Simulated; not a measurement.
# VK3O8C, a composed functional: a self-consistent calculation at fixed positions

Program: an electronic-structure code (development build), plane waves with its own PAW datasets. The cell is disordered. It was generated, and needn't be a real material.

## Input

Lengths are in Å, energies in eV and positions fractional. Keys for the starting density, mixing and convergence are left out.

```yaml
crystal:
  lattice:
    - [4.772625, 0.13264, -0.761814]
    - [-1.440161, 7.056808, -1.502613]
    - [0.342362, -0.780291, 6.816451]
  atoms:
    - { symbol: V, position: [0.062034, 0.576695, 0.178914] }
    - { symbol: K, position: [0.470864, 0.328573, 0.838449] }
    - { symbol: K, position: [0.648534, 0.763036, 0.53459] }
    - { symbol: K, position: [0.703289, 0.078082, 0.220421] }
    - { symbol: O, position: [0.941238, 0.457006, 0.458032] }
    - { symbol: O, position: [0.240332, 0.099586, 0.426145] }
    - { symbol: O, position: [0.911517, 0.182695, 0.641961] }
    - { symbol: O, position: [0.153272, 0.676348, 0.664018] }
    - { symbol: O, position: [0.972603, 0.232701, 0.963761] }
    - { symbol: O, position: [0.033815, 0.978607, 0.906451] }
    - { symbol: O, position: [0.267114, 0.807564, 0.944733] }
    - { symbol: O, position: [0.204135, 0.945235, 0.660033] }
    - { symbol: C, position: [0.986239, 0.479085, 0.756117] }
kpoints:
  mp_grid: { grid: [4, 3, 3], shift: [0.0, 0.5, 0.5] }
magnetization:
  spin_polarized: false
scf:
  occupations: { method: fermi_dirac }
  lower_state_search: "off"
hamiltonian:
  pseudopotentials: { kind: paw }
  xc: { exchange: { pbe: 0.17, rpbe: 0.83 }, correlation: lda }
basis:
  ecutwfc: 420
```

## Result

- Free energy: -12469.3780 eV per cell, -959.1829 eV per atom (its zero depends on the PAW datasets)
- Energy extrapolated to zero smearing: -12469.1684 eV per cell
- Valence electrons: 92
- k-points at the start of the run: 19
- Spin: not polarised

Electrons near each atom are the smooth valence density's integral over a sphere (radii in Å: V 1.40, K 1.40, O 0.95, C 1.06). The spheres may overlap, only waves up to 11 Å⁻¹ are summed, and the values aren't ionic charges.

| Atom | Electrons |
|---|---|
| V 1 | 11.45 |
| K 2 | 7.91 |
| K 3 | 7.88 |
| K 4 | 7.86 |
| O 5 | 5.41 |
| O 6 | 5.29 |
| O 7 | 5.28 |
| O 8 | 5.35 |
| O 9 | 5.37 |
| O 10 | 5.27 |
| O 11 | 5.34 |
| O 12 | 5.27 |
| C 13 | 3.09 |

Long-wave Fourier components of the smooth valence density, as its integral over the cell times exp(-iG·r), in electrons:

| h k l | d, Å | Re | Im |
|---|---|---|---|
| 0 1 0 | 6.852 | 2.73 | -0.79 |
| 0 0 1 | 6.417 | -1.51 | 10.1 |
| 0 1 -1 | 5.769 | -1.33 | -8.39 |
| 1 0 0 | 4.726 | 24.1 | -8.45 |
| 1 -1 0 | 4.268 | -16.9 | -0.17 |
| 1 0 -1 | 4.143 | -5.27 | -4.52 |
| 0 1 1 | 4.045 | 0.26 | -0.04 |
| 1 -1 1 | 3.665 | 2.17 | 10.2 |
| 1 1 -1 | 3.647 | 3.98 | -4.96 |
| 1 1 0 | 3.598 | 2.39 | -2.06 |
| 0 2 -1 | 3.571 | 14.9 | 17.8 |
| 1 0 1 | 3.539 | 9.94 | -4.99 |
| 1 -1 -1 | 3.452 | -8.73 | -9.18 |
| 0 2 0 | 3.426 | 1.73 | -8.80 |

This state isn't known to be the ground state.
